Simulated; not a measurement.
# Pd2C2Pr, PBE +U: a self-consistent calculation at fixed positions

Program: an electronic-structure code (development build), plane waves with its own PAW datasets. The cell is a known structure type with other elements put in, then strained and with its atoms displaced. It was generated, and needn't be a real material.

## Input

Lengths are in Å, energies in eV and positions fractional. Keys for the starting density, mixing and convergence are left out.

```yaml
crystal:
  lattice:
    - [0.027234, 3.758727, -0.036868]
    - [3.691797, 0.027234, -0.047828]
    - [1.916959, 1.93726, -4.520107]
  atoms:
    - { symbol: Pd, position: [0.72077, 0.251678, 0.509409], spin: 1.0 }
    - { symbol: Pd, position: [0.260797, 0.746427, 0.497794], spin: 1.0 }
    - { symbol: C, position: [0.351449, 0.367674, 0.255813] }
    - { symbol: C, position: [0.62745, 0.647561, 0.735329] }
    - { symbol: Pr, position: [0.005489, 0.985169, 0.99829], spin: 2.0 }
kpoints:
  mp_grid: { grid: [5, 5, 4], shift: [0.0, 0.5, 0.0] }
magnetization:
  spin_polarized: true
scf:
  occupations: { method: fermi_dirac, width: 0.1035 }
hamiltonian:
  pseudopotentials: { kind: paw }
  xc: pbe
  hubbard:
    projectors: atomic
    sites:
      - { species: Pd, l: d, u: 3.17, j: 0.74 }
      - { species: Pr, l: f, u: 6.14, j: 0.52 }
basis:
  ecutwfc: 420
```

## Result

- Free energy: -21376.3119 eV per cell, -4275.2624 eV per atom (its zero depends on the PAW datasets)
- Energy extrapolated to zero smearing: -21376.2495 eV per cell
- Valence electrons: 57
- k-points at the start of the run: 51
- Spin: collinear
- Total spin moment of the cell: about 2.1 μB

Electrons near each atom are the smooth valence density's integral over a sphere (radii in Å: Pd 1.40, C 1.06, Pr 1.40). The spheres may overlap, only waves up to 11 Å⁻¹ are summed, and the values aren't ionic charges. The spin moments are the program's own, from other spheres that don't overlap.

| Atom | Electrons | Spin moment, μB |
|---|---|---|
| Pd 1 | 18.08 | 0.00 |
| Pd 2 | 18.06 | 0.00 |
| C 3 | 3.63 | -0.01 |
| C 4 | 3.68 | -0.01 |
| Pr 5 | 10.61 | 1.96 |

Long-wave Fourier components of the smooth valence density, as its integral over the cell times exp(-iG·r), in electrons:

| h k l | d, Å | Re | Im |
|---|---|---|---|
| 0 0 1 | 4.476 | -21.0 | 0.74 |
| 1 0 1 | 3.489 | 5.29 | -0.44 |
| 0 1 1 | 3.443 | 4.18 | 0.77 |
| 1 0 0 | 3.441 | 0.04 | -0.66 |
| 0 1 0 | 3.382 | 2.77 | 0.77 |
| 1 1 1 | 2.652 | -12.4 | -0.36 |
| 1 -1 0 | 2.615 | -12.2 | -1.18 |
| 1 0 2 | 2.359 | 5.03 | 0.23 |
| 0 1 2 | 2.350 | 4.27 | 0.50 |
| 1 0 -1 | 2.315 | 8.90 | 0.17 |
| 1 1 2 | 2.314 | 21.7 | 0.63 |
| 0 1 -1 | 2.292 | 5.49 | 0.08 |
| 1 -1 -1 | 2.262 | 20.4 | 0.83 |
| 1 -1 1 | 2.253 | 20.5 | 0.10 |

This state isn't known to be the ground state. An open f shell has many self-consistent states, and a run often ends in a higher one.
